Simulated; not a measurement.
# Y2Cu6P5, PBE: a self-consistent calculation at fixed positions

Program: an electronic-structure code (development build), plane waves with its own PAW datasets. The cell is a known structure type with other elements put in, then strained and with its atoms displaced. It was generated, and needn't be a real material.

## Input

Lengths are in Å, energies in eV and positions fractional. Keys for the starting density, mixing and convergence are left out.

```yaml
crystal:
  lattice:
    - [0.045064, 4.265369, 0.012376]
    - [4.149934, 0.045064, 0.113183]
    - [1.7586, 2.118161, -12.345339]
  atoms:
    - { symbol: "Y", position: [0.347685, 0.351088, 0.298229] }
    - { symbol: "Y", position: [0.648419, 0.645231, 0.700217] }
    - { symbol: Cu, position: [0.049231, 0.550988, 0.89712] }
    - { symbol: Cu, position: [0.549198, 0.061976, 0.899075] }
    - { symbol: Cu, position: [0.941627, 0.448369, 0.105524] }
    - { symbol: Cu, position: [0.460149, 0.949445, 0.103175] }
    - { symbol: Cu, position: [0.756332, 0.250638, 0.498324] }
    - { symbol: Cu, position: [0.237128, 0.74483, 0.503128] }
    - { symbol: P, position: [0.498511, 0.505779, 0.997115] }
    - { symbol: P, position: [0.097533, 0.09692, 0.790188] }
    - { symbol: P, position: [0.88885, 0.896033, 0.206975] }
    - { symbol: P, position: [0.205016, 0.202719, 0.605238] }
    - { symbol: P, position: [0.805647, 0.791368, 0.392429] }
kpoints:
  mp_grid: { grid: [4, 5, 2], shift: [0.0, 0.0, 0.0] }
magnetization:
  spin_polarized: false
scf:
  occupations: { method: fermi_dirac }
  lower_state_search: "off"
hamiltonian:
  pseudopotentials: { kind: paw }
  xc: pbe
basis:
  ecutwfc: 420
```

## Result

- Free energy: -51232.2518 eV per cell, -3940.9424 eV per atom (its zero depends on the PAW datasets)
- Energy extrapolated to zero smearing: -51232.1709 eV per cell
- Valence electrons: 161
- k-points at the start of the run: 22
- Spin: not polarised

Electrons near each atom are the smooth valence density's integral over a sphere (radii in Å: Y 1.40, Cu 1.40, P 1.39). The spheres may overlap, only waves up to 11 Å⁻¹ are summed, and the values aren't ionic charges.

| Atom | Electrons |
|---|---|
| Y 1 | 8.78 |
| Y 2 | 8.77 |
| Cu 3 | 18.61 |
| Cu 4 | 18.65 |
| Cu 5 | 18.62 |
| Cu 6 | 18.63 |
| Cu 7 | 18.58 |
| Cu 8 | 18.59 |
| P 9 | 4.75 |
| P 10 | 4.68 |
| P 11 | 4.70 |
| P 12 | 4.69 |
| P 13 | 4.67 |

Long-wave Fourier components of the smooth valence density, as its integral over the cell times exp(-iG·r), in electrons:

| h k l | d, Å | Re | Im |
|---|---|---|---|
| 0 0 1 | 12.394 | 15.7 | -0.27 |
| 0 0 2 | 6.197 | 39.1 | -0.71 |
| 1 0 0 | 4.206 | -3.38 | 1.87 |
| 1 0 1 | 4.199 | -5.67 | 1.69 |
| 0 0 3 | 4.131 | -44.0 | 1.27 |
| 0 1 0 | 4.125 | -6.03 | -1.02 |
| 0 1 1 | 4.052 | -3.70 | -1.03 |
| 1 0 -1 | 3.797 | -0.91 | 1.24 |
| 0 1 -1 | 3.788 | 4.13 | -0.51 |
| 1 0 2 | 3.782 | 5.04 | 1.10 |
| 0 1 2 | 3.626 | 5.00 | -0.65 |
| 0 1 -2 | 3.269 | -3.29 | 0.20 |
| 1 0 -2 | 3.241 | -1.75 | -0.27 |
| 1 0 3 | 3.225 | -1.68 | -0.59 |

This state isn't known to be the ground state.
